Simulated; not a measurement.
# Na4Sb2, r2SCAN: a self-consistent calculation at fixed positions

Program: an electronic-structure code (development build), plane waves with its own PAW datasets. The cell is a known structure type with other elements put in, at an estimated volume. It was generated, and needn't be a real material.

## Input

Lengths are in Å, energies in eV and positions fractional. Keys for the starting density, mixing and convergence are left out.

```yaml
crystal:
  lattice:
    - [5.049469, 0.0, 0.0]
    - [-2.524735, 4.372973, 0.0]
    - [0.0, 0.0, 6.185681]
  atoms:
    - { symbol: Na, position: [0.3333, 0.6667, 0.75] }
    - { symbol: Na, position: [0.6666, 0.3333, 0.25] }
    - { symbol: Sb, position: [0.3333, 0.6667, 0.25] }
    - { symbol: Sb, position: [0.6666, 0.3333, 0.75] }
    - { symbol: Na, position: [0.0, 0.0, 0.0] }
    - { symbol: Na, position: [0.0, 0.0, 0.5] }
kpoints:
  mp_grid: { grid: [4, 4, 3], shift: [0.0, 0.0, 0.0] }
magnetization:
  spin_polarized: false
scf:
  occupations: { method: fermi_dirac }
  lower_state_search: "off"
hamiltonian:
  pseudopotentials: { kind: paw }
  xc: r2scan
basis:
  ecutwfc: 500
```

## Result

- Free energy: -18954.7030 eV per cell, -3159.1172 eV per atom (its zero depends on the PAW datasets)
- Energy extrapolated to zero smearing: -18954.6645 eV per cell
- Valence electrons: 66
- k-points at the start of the run: 14
- Spin: not polarised

Electrons near each atom are the smooth valence density's integral over a sphere (radii in Å: Na 1.40, Sb 1.40). The spheres may overlap, only waves up to 11 Å⁻¹ are summed, and the values aren't ionic charges.

| Atom | Electrons |
|---|---|
| Na 1 | 8.44 |
| Na 2 | 8.44 |
| Sb 3 | 13.16 |
| Sb 4 | 13.16 |
| Na 5 | 8.31 |
| Na 6 | 8.31 |

Long-wave Fourier components of the smooth valence density, as its integral over the cell times exp(-iG·r), in electrons:

| h k l | d, Å | Re | Im |
|---|---|---|---|
| 0 1 0 | 4.373 | -3.98 | 0.00 |
| 1 0 0 | 4.373 | -3.99 | -0.01 |
| 1 -1 0 | 4.373 | -3.99 | -0.01 |
| 0 1 1 | 3.571 | 5.34 | 0.00 |
| 0 1 -1 | 3.571 | -5.34 | 0.00 |
| 1 0 1 | 3.571 | -5.34 | 0.00 |
| 1 0 -1 | 3.571 | 5.34 | 0.00 |
| 1 -1 1 | 3.571 | 5.34 | 0.00 |
| 1 -1 -1 | 3.571 | -5.34 | 0.00 |
| 0 0 2 | 3.093 | -18.3 | 0.00 |
| 0 1 2 | 2.525 | 26.0 | 0.00 |
| 0 1 -2 | 2.525 | 26.0 | 0.00 |
| 1 0 2 | 2.525 | 26.0 | 0.00 |
| 1 0 -2 | 2.525 | 26.0 | 0.00 |

This state isn't known to be the ground state.
